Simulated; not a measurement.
# La2H2, r2SCAN: a self-consistent calculation at fixed positions

Program: an electronic-structure code (development build), plane waves with its own PAW datasets. The cell is a known structure type with other elements put in, at an estimated volume. It was generated, and needn't be a real material.

## Input

Lengths are in Å, energies in eV and positions fractional. Keys for the starting density, mixing and convergence are left out.

```yaml
crystal:
  lattice:
    - [3.62199, 0.0, 0.0]
    - [-1.810995, 3.136739, 0.0]
    - [-1.810995, 1.04558, 8.121068]
  atoms:
    - { symbol: La, position: [0.22101, 0.77899, 0.66303] }
    - { symbol: La, position: [0.77899, 0.22101, 0.33697] }
    - { symbol: H, position: [0.3843, 0.6157, 0.1529] }
    - { symbol: H, position: [0.6157, 0.3843, 0.8471] }
kpoints:
  mp_grid: { grid: [6, 6, 3], shift: [0.5, 0.5, 0.0] }
magnetization:
  spin_polarized: false
scf:
  occupations: { method: fermi_dirac }
  lower_state_search: "off"
hamiltonian:
  pseudopotentials: { kind: paw }
  xc: r2scan
basis:
  ecutwfc: 500
```

## Result

- Free energy: -12561.0589 eV per cell, -3140.2647 eV per atom (its zero depends on the PAW datasets)
- Energy extrapolated to zero smearing: -12560.9840 eV per cell
- Valence electrons: 24
- k-points at the start of the run: 33
- Spin: not polarised

Electrons near each atom are the smooth valence density's integral over a sphere (radii in Å: La 1.40, H 0.66). The spheres may overlap, only waves up to 11 Å⁻¹ are summed, and the values aren't ionic charges.

| Atom | Electrons |
|---|---|
| La 1 | 8.30 |
| La 2 | 8.30 |
| H 3 | 0.61 |
| H 4 | 0.61 |

Long-wave Fourier components of the smooth valence density, as its integral over the cell times exp(-iG·r), in electrons:

| h k l | d, Å | Re | Im |
|---|---|---|---|
| 0 0 1 | 8.121 | -8.61 | 0.00 |
| 0 0 2 | 4.061 | -5.91 | 0.00 |
| 0 1 0 | 3.111 | 0.25 | 0.00 |
| 1 0 0 | 3.111 | 0.25 | 0.00 |
| 1 -1 -1 | 3.111 | 0.25 | 0.00 |
| 0 1 1 | 3.038 | -7.25 | 0.00 |
| 1 0 -1 | 3.038 | -7.25 | 0.00 |
| 1 -1 0 | 3.038 | -7.25 | 0.00 |
| 1 0 1 | 2.789 | 3.80 | 0.00 |
| 1 -1 -2 | 2.789 | 3.80 | 0.00 |
| 0 1 -1 | 2.789 | 3.80 | 0.00 |
| 0 0 3 | 2.707 | 5.36 | 0.00 |
| 0 1 2 | 2.638 | 6.11 | 0.00 |
| 1 0 -2 | 2.638 | 6.11 | 0.00 |

This state isn't known to be the ground state.
